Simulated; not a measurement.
# Y2Ag3Mg3, r2SCAN: a self-consistent calculation at fixed positions

Program: an electronic-structure code (development build), plane waves with its own PAW datasets. The cell is a crystal's, with a point defect. It was generated, and needn't be a real material.

## Input

Lengths are in Å, energies in eV and positions fractional. Keys for the starting density, mixing and convergence are left out.

```yaml
crystal:
  lattice:
    - [3.96683, 6.863539, -0.000811]
    - [-3.970361, 6.865577, 0.007789]
    - [-0.004646, 0.002176, 4.278479]
  atoms:
    - { symbol: "Y", position: [0.613478, 0.400875, 0.512044] }
    - { symbol: "Y", position: [0.400092, 0.032169, 0.501741] }
    - { symbol: Ag, position: [0.344958, 0.309033, 0.994125] }
    - { symbol: Ag, position: [0.661904, 0.651648, 0.96349] }
    - { symbol: Ag, position: [0.970495, 0.035137, 0.521377] }
    - { symbol: Mg, position: [0.260627, 0.773116, 0.983976] }
    - { symbol: Mg, position: [0.752596, 0.976135, 0.971707] }
    - { symbol: Mg, position: [0.984976, 0.264949, 0.032247] }
kpoints:
  mp_grid: { grid: [3, 3, 4], shift: [0.5, 0.5, 0.5] }
magnetization:
  spin_polarized: false
scf:
  occupations: { method: fermi_dirac, width: 0.0172 }
  lower_state_search: "off"
hamiltonian:
  pseudopotentials: { kind: paw }
  xc: r2scan
basis:
  ecutwfc: 500
```

## Result

- Free energy: -36309.9791 eV per cell, -4538.7474 eV per atom (its zero depends on the PAW datasets)
- Energy extrapolated to zero smearing: -36309.9741 eV per cell
- Valence electrons: 109
- k-points at the start of the run: 18
- Spin: not polarised

Electrons near each atom are the smooth valence density's integral over a sphere (radii in Å: Y 1.40, Ag 1.40, Mg 1.40). The spheres may overlap, only waves up to 11 Å⁻¹ are summed, and the values aren't ionic charges.

| Atom | Electrons |
|---|---|
| Y 1 | 8.71 |
| Y 2 | 8.70 |
| Ag 3 | 18.07 |
| Ag 4 | 18.07 |
| Ag 5 | 18.12 |
| Mg 6 | 8.77 |
| Mg 7 | 8.82 |
| Mg 8 | 8.87 |

Long-wave Fourier components of the smooth valence density, as its integral over the cell times exp(-iG·r), in electrons:

| h k l | d, Å | Re | Im |
|---|---|---|---|
| 0 1 0 | 6.873 | 11.6 | -11.8 |
| 1 0 0 | 6.870 | -7.56 | 5.16 |
| 1 1 0 | 6.865 | 9.17 | -8.98 |
| 0 0 1 | 4.279 | 24.8 | 7.42 |
| 1 -1 0 | 3.969 | 31.9 | 4.95 |
| 1 2 0 | 3.966 | 23.7 | 13.6 |
| 2 1 0 | 3.964 | 33.6 | -0.99 |
| 0 1 1 | 3.636 | -24.1 | 8.16 |
| 1 0 -1 | 3.634 | -9.19 | -0.23 |
| 1 1 1 | 3.633 | -21.7 | 2.10 |
| 1 0 1 | 3.630 | -16.0 | -4.48 |
| 1 1 -1 | 3.629 | -21.6 | -0.56 |
| 0 1 -1 | 3.628 | -16.2 | 5.99 |
| 0 2 0 | 3.437 | -2.21 | -0.80 |

This state isn't known to be the ground state.
